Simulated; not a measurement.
# Ag2Sn2Dy2, PBE: a self-consistent calculation at fixed positions

Program: an electronic-structure code (development build), plane waves with its own PAW datasets. The cell is strained, with displaced atoms. It was generated, and needn't be a real material.

## Input

Lengths are in Å, energies in eV and positions fractional. Keys for the starting density, mixing and convergence are left out.

```yaml
crystal:
  lattice:
    - [4.614474, -0.002857, -0.051292]
    - [-2.309712, 3.898295, 0.038329]
    - [-0.080437, 0.022966, 7.280603]
  atoms:
    - { symbol: Ag, position: [0.702547, 0.365804, 0.306869] }
    - { symbol: Ag, position: [0.317192, 0.660998, 0.801722] }
    - { symbol: Sn, position: [0.655971, 0.344535, 0.719115] }
    - { symbol: Sn, position: [0.339803, 0.673202, 0.215425] }
    - { symbol: Dy, position: [0.993825, 0.010591, 0.996015] }
    - { symbol: Dy, position: [0.981992, 0.990722, 0.502299] }
kpoints:
  mp_grid: { grid: [5, 5, 3], shift: [0.5, 0.5, 0.5] }
magnetization:
  spin_polarized: false
scf:
  occupations: { method: fermi_dirac }
  lower_state_search: "off"
hamiltonian:
  pseudopotentials: { kind: paw }
  xc: pbe
basis:
  ecutwfc: 420
```

## Result

- Free energy: -48435.8157 eV per cell, -8072.6360 eV per atom (its zero depends on the PAW datasets)
- Energy extrapolated to zero smearing: -48435.0285 eV per cell
- Valence electrons: 106
- k-points at the start of the run: 38
- Spin: not polarised

Electrons near each atom are the smooth valence density's integral over a sphere (radii in Å: Ag 1.40, Sn 1.40, Dy 1.40). The spheres may overlap, only waves up to 11 Å⁻¹ are summed, and the values aren't ionic charges.

| Atom | Electrons |
|---|---|
| Ag 1 | 18.30 |
| Ag 2 | 18.31 |
| Sn 3 | 12.51 |
| Sn 4 | 12.49 |
| Dy 5 | 17.95 |
| Dy 6 | 17.96 |

Long-wave Fourier components of the smooth valence density, as the integral over the cell of the density times exp(-iG·r), in electrons:

| h k l | d, Å | Re | Im |
|---|---|---|---|
| 0 0 1 | 7.279 | -0.26 | 0.97 |
| 1 -1 0 | 3.972 | 5.01 | 1.43 |
| 1 0 0 | 3.968 | 8.37 | 2.79 |
| 0 1 0 | 3.897 | 1.76 | 1.95 |
| 0 0 2 | 3.640 | -10.9 | 10.6 |
| 1 -1 -1 | 3.520 | 5.64 | 10.9 |
| 1 0 -1 | 3.507 | -9.76 | -11.7 |
| 1 0 1 | 3.461 | 8.94 | -14.1 |
| 1 -1 1 | 3.454 | -6.29 | 13.0 |
| 0 1 1 | 3.445 | -4.47 | 10.2 |
| 0 1 -1 | 3.426 | 6.35 | 7.48 |
| 1 -1 -2 | 2.714 | 38.3 | 7.21 |
| 1 0 -2 | 2.704 | 38.2 | 3.40 |
| 0 1 2 | 2.668 | 40.8 | -7.07 |

This state isn't known to be the ground state. Spin polarisation was switched off, and a magnetic state may lie much lower.
